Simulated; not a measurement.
# BaGaHSn, r2SCAN: a self-consistent calculation at fixed positions

Program: an electronic-structure code (development build), plane waves with its own PAW datasets. The cell is disordered. It was generated, and needn't be a real material.

## Input

Lengths are in Å, energies in eV and positions fractional. Keys for the starting density, mixing and convergence are left out.

```yaml
crystal:
  lattice:
    - [5.452522, -0.092799, 0.167062]
    - [-0.455253, 4.398912, 0.76933]
    - [-0.652092, 0.300877, 4.534434]
  atoms:
    - { symbol: Ba, position: [0.859782, 0.561976, 0.511947] }
    - { symbol: Ga, position: [0.404055, 0.976804, 0.586379] }
    - { symbol: H, position: [0.67863, 0.800967, 0.931899] }
    - { symbol: Sn, position: [0.347668, 0.427373, 0.043531] }
kpoints:
  mp_grid: { grid: [4, 4, 4], shift: [0.5, 0.5, 0.0] }
magnetization:
  spin_polarized: false
scf:
  occupations: { method: fermi_dirac }
  lower_state_search: "off"
hamiltonian:
  pseudopotentials: { kind: paw }
  xc: r2scan
basis:
  ecutwfc: 500
```

## Result

- Free energy: -15809.6996 eV per cell, -3952.4249 eV per atom (its zero depends on the PAW datasets)
- Energy extrapolated to zero smearing: -15809.6685 eV per cell
- Valence electrons: 38
- k-points at the start of the run: 32
- Spin: not polarised

Electrons near each atom are the smooth valence density's integral over a sphere (radii in Å: Ba 1.40, Ga 1.40, H 0.66, Sn 1.40). The spheres may overlap, only waves up to 11 Å⁻¹ are summed, and the values aren't ionic charges.

| Atom | Electrons |
|---|---|
| Ba 1 | 7.37 |
| Ga 2 | 11.86 |
| H 3 | 0.59 |
| Sn 4 | 12.18 |

Long-wave Fourier components of the smooth valence density, as the integral over the cell of the density times exp(-iG·r), in electrons:

| h k l | d, Å | Re | Im |
|---|---|---|---|
| 1 0 0 | 5.400 | -12.1 | -9.90 |
| 0 0 1 | 4.430 | -3.92 | 3.49 |
| 0 1 0 | 4.332 | -3.80 | -0.13 |
| 1 0 -1 | 3.583 | -1.60 | -2.67 |
| 0 1 1 | 3.549 | -14.3 | 0.90 |
| 1 -1 0 | 3.534 | -1.48 | -3.60 |
| 1 0 1 | 3.286 | -0.51 | -7.26 |
| 1 1 0 | 3.242 | -9.69 | 0.30 |
| 1 -1 -1 | 3.181 | 12.7 | 17.7 |
| 1 1 1 | 2.788 | 13.8 | 9.56 |
| 0 1 -1 | 2.784 | -8.99 | -11.0 |
| 2 0 0 | 2.700 | -0.44 | 16.9 |
| 1 -1 1 | 2.475 | 15.6 | 3.52 |
| 1 1 -1 | 2.473 | 2.77 | 15.7 |

This state isn't known to be the ground state.
